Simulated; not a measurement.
# TbPd3, PBE: a self-consistent calculation at fixed positions

Program: an electronic-structure code (development build), plane waves with its own PAW datasets. The cell matches entry 1523779 of the Crystallography Open Database, at 1.037 times its volume per atom.

## Input

Lengths are in Å, energies in eV and positions fractional. Keys for the starting density, mixing and convergence are left out.

```yaml
crystal:
  lattice:
    - [4.12707303, 0.0, 0.0]
    - [0.0, 4.12707303, 0.0]
    - [0.0, 0.0, 4.12707303]
  atoms:
    - { symbol: Tb, position: [0.0, 0.0, 0.0], spin: 6.0 }
    - { symbol: Pd, position: [0.0, 0.5, 0.5], spin: 1.0 }
    - { symbol: Pd, position: [0.5, 0.0, 0.5], spin: 1.0 }
    - { symbol: Pd, position: [0.5, 0.5, 0.0], spin: 1.0 }
kpoints:
  mp_grid: { grid: [4, 4, 4], shift: [0.0, 0.0, 0.0] }
magnetization:
  spin_polarized: true
scf:
  occupations: { method: fermi_dirac }
hamiltonian:
  pseudopotentials: { kind: paw }
  xc: pbe
basis:
  ecutwfc: 420
```

## Result

- Free energy: -30865.6755 eV per cell, -7716.4189 eV per atom (its zero depends on the PAW datasets)
- Energy extrapolated to zero smearing: -30865.5798 eV per cell
- Valence electrons: 73
- k-points at the start of the run: 36 (the crystal's symmetry wasn't imposed)
- Spin: collinear
- Total spin moment of the cell: about 6.0 μB

Electrons near each atom are the smooth valence density's integral over a sphere (radii in Å: Tb 1.40, Pd 1.40). The spheres may overlap, only waves up to 11 Å⁻¹ are summed, and the values aren't ionic charges. The spin moments are the program's own, from other spheres that don't overlap.

| Atom | Electrons | Spin moment, μB |
|---|---|---|
| Tb 1 | 16.87 | 5.93 |
| Pd 2 | 17.31 | 0.02 |
| Pd 3 | 17.31 | 0.02 |
| Pd 4 | 17.31 | 0.02 |

Long-wave Fourier components of the smooth valence density, as its integral over the cell times exp(-iG·r), in electrons:

| h k l | d, Å | Re | Im |
|---|---|---|---|
| 0 0 1 | 4.127 | -0.10 | 0.00 |
| 0 1 0 | 4.127 | -0.10 | 0.00 |
| 1 0 0 | 4.127 | -0.10 | 0.00 |
| 0 1 1 | 2.918 | -0.15 | 0.00 |
| 0 1 -1 | 2.918 | -0.15 | 0.00 |
| 1 0 1 | 2.918 | -0.15 | 0.00 |
| 1 0 -1 | 2.918 | -0.15 | 0.00 |
| 1 1 0 | 2.918 | -0.15 | 0.00 |
| 1 -1 0 | 2.918 | -0.15 | 0.00 |
| 1 1 1 | 2.383 | 37.3 | 0.00 |
| 1 1 -1 | 2.383 | 37.3 | 0.00 |
| 1 -1 1 | 2.383 | 37.3 | 0.00 |
| 1 -1 -1 | 2.383 | 37.3 | 0.00 |
| 0 0 2 | 2.063 | 31.1 | 0.00 |

This state isn't known to be the ground state. An open f shell has many self-consistent states, and a run often ends in a higher one.
